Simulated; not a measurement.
# Ir2Au2, r2SCAN: a self-consistent calculation at fixed positions

Program: an electronic-structure code (development build), plane waves with its own PAW datasets. The cell is a known structure type with other elements put in, then strained and with its atoms displaced. It was generated, and needn't be a real material.

## Input

Lengths are in Å, energies in eV and positions fractional. Keys for the starting density, mixing and convergence are left out.

```yaml
crystal:
  lattice:
    - [4.333686, 0.003644, -0.071531]
    - [0.003644, 4.346268, -0.021371]
    - [-0.058376, -0.017441, 3.466413]
  atoms:
    - { symbol: Ir, position: [0.008327, 0.481312, 0.38151] }
    - { symbol: Ir, position: [0.445981, 0.989594, 0.502746] }
    - { symbol: Au, position: [0.950207, 0.058458, 0.030198] }
    - { symbol: Au, position: [0.496663, 0.465729, 0.07172] }
kpoints:
  mp_grid: { grid: [4, 4, 5], shift: [0.0, 0.0, 0.5] }
magnetization:
  spin_polarized: false
scf:
  occupations: { method: fermi_dirac }
  lower_state_search: "off"
hamiltonian:
  pseudopotentials: { kind: paw }
  xc: r2scan
basis:
  ecutwfc: 500
```

## Result

- Free energy: -50218.6665 eV per cell, -12554.6666 eV per atom (its zero depends on the PAW datasets)
- Energy extrapolated to zero smearing: -50218.5711 eV per cell
- Valence electrons: 72
- k-points at the start of the run: 42
- Spin: not polarised

Electrons near each atom are the smooth valence density's integral over a sphere (radii in Å: Ir 1.40, Au 1.40). The spheres may overlap, only waves up to 11 Å⁻¹ are summed, and the values aren't ionic charges.

| Atom | Electrons |
|---|---|
| Ir 1 | 16.38 |
| Ir 2 | 15.90 |
| Au 3 | 18.34 |
| Au 4 | 18.29 |

Long-wave Fourier components of the smooth valence density, as its integral over the cell times exp(-iG·r), in electrons:

| h k l | d, Å | Re | Im |
|---|---|---|---|
| 0 1 0 | 4.346 | -0.57 | -9.18 |
| 1 0 0 | 4.332 | -0.01 | -0.76 |
| 0 0 1 | 3.465 | 5.06 | -15.6 |
| 1 1 0 | 3.070 | 3.96 | -2.55 |
| 1 -1 0 | 3.066 | 1.12 | 4.17 |
| 1 0 -1 | 2.751 | 2.03 | 9.97 |
| 0 1 -1 | 2.722 | 0.39 | -14.4 |
| 0 1 1 | 2.696 | -4.42 | 3.24 |
| 1 0 1 | 2.663 | 2.46 | 2.79 |
| 1 1 -1 | 2.334 | 28.0 | 5.22 |
| 1 -1 -1 | 2.315 | 25.5 | 5.27 |
| 1 -1 1 | 2.277 | 27.1 | 4.52 |
| 1 1 1 | 2.264 | 27.9 | 3.87 |
| 0 2 0 | 2.173 | 26.2 | 0.35 |

This state isn't known to be the ground state.
